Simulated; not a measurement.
# Na2As4In2K4, a composed functional: a self-consistent calculation at fixed positions

Program: an electronic-structure code (development build), plane waves with its own PAW datasets. The cell matches entry 8104488 of the Crystallography Open Database, at 1.019 times its volume per atom.

## Input

Lengths are in Å, energies in eV and positions fractional. Keys for the starting density, mixing and convergence are left out.

```yaml
crystal:
  lattice:
    - [0.0, 0.0, 6.826316]
    - [6.814239, 0.0, 0.0]
    - [3.40712, 7.692928, -3.413158]
  atoms:
    - { symbol: Na, position: [0.25, 0.0, 0.0] }
    - { symbol: Na, position: [0.75, 0.0, 0.0] }
    - { symbol: As, position: [0.60102, 0.61508, 0.20204] }
    - { symbol: As, position: [0.39898, 0.38492, 0.79796] }
    - { symbol: As, position: [0.89898, 0.81712, 0.79796] }
    - { symbol: As, position: [0.10102, 0.18288, 0.20204] }
    - { symbol: In, position: [0.75, 0.5, 0.0] }
    - { symbol: In, position: [0.25, 0.5, 0.0] }
    - { symbol: K, position: [0.8239, 0.41513, 0.6478] }
    - { symbol: K, position: [0.1761, 0.58487, 0.3522] }
    - { symbol: K, position: [0.6761, 0.06293, 0.3522] }
    - { symbol: K, position: [0.3239, 0.93707, 0.6478] }
kpoints:
  mp_grid: { grid: [3, 3, 3], shift: [0.0, 0.0, 0.5] }
magnetization:
  spin_polarized: false
scf:
  occupations: { method: fermi_dirac }
  lower_state_search: "off"
hamiltonian:
  pseudopotentials: { kind: paw }
  xc: { exchange: { pbe: 0.76, rpbe: 0.24 }, correlation: pbesol }
basis:
  ecutwfc: 420
```

## Result

- Free energy: -39825.4003 eV per cell, -3318.7834 eV per atom (its zero depends on the PAW datasets)
- Energy extrapolated to zero smearing: -39825.3992 eV per cell
- Valence electrons: 140
- k-points at the start of the run: 8
- Spin: not polarised

Electrons near each atom are the smooth valence density's integral over a sphere (radii in Å: Na 1.40, As 1.40, In 1.40, K 1.40). The spheres may overlap, only waves up to 11 Å⁻¹ are summed, and the values aren't ionic charges.

| Atom | Electrons |
|---|---|
| Na 1 | 8.32 |
| Na 2 | 8.32 |
| As 3 | 14.03 |
| As 4 | 14.03 |
| As 5 | 14.03 |
| As 6 | 14.03 |
| In 7 | 11.47 |
| In 8 | 11.47 |
| K 9 | 7.83 |
| K 10 | 7.83 |
| K 11 | 7.83 |
| K 12 | 7.83 |

Long-wave Fourier components of the smooth valence density, as its integral over the cell times exp(-iG·r), in electrons:

| h k l | d, Å | Re | Im |
|---|---|---|---|
| 0 0 1 | 7.693 | 38.1 | 0.00 |
| 0 1 0 | 6.231 | -14.4 | 0.00 |
| 0 1 1 | 6.231 | -14.4 | 0.00 |
| 0 1 2 | 4.098 | -2.05 | 0.00 |
| 0 1 -1 | 4.098 | -2.05 | 0.00 |
| 1 1 1 | 4.086 | -24.9 | 0.00 |
| 1 1 -1 | 4.086 | 24.9 | 0.00 |
| 1 -1 0 | 4.086 | 24.9 | 0.00 |
| 1 -1 -2 | 4.086 | -24.9 | 0.00 |
| 0 0 2 | 3.846 | -12.8 | 0.00 |
| 2 0 -1 | 3.413 | 35.8 | 0.00 |
| 0 2 1 | 3.407 | -31.3 | 0.00 |
| 2 0 0 | 3.120 | -29.5 | 0.00 |
| 2 0 -2 | 3.120 | -29.5 | 0.00 |

This state isn't known to be the ground state.
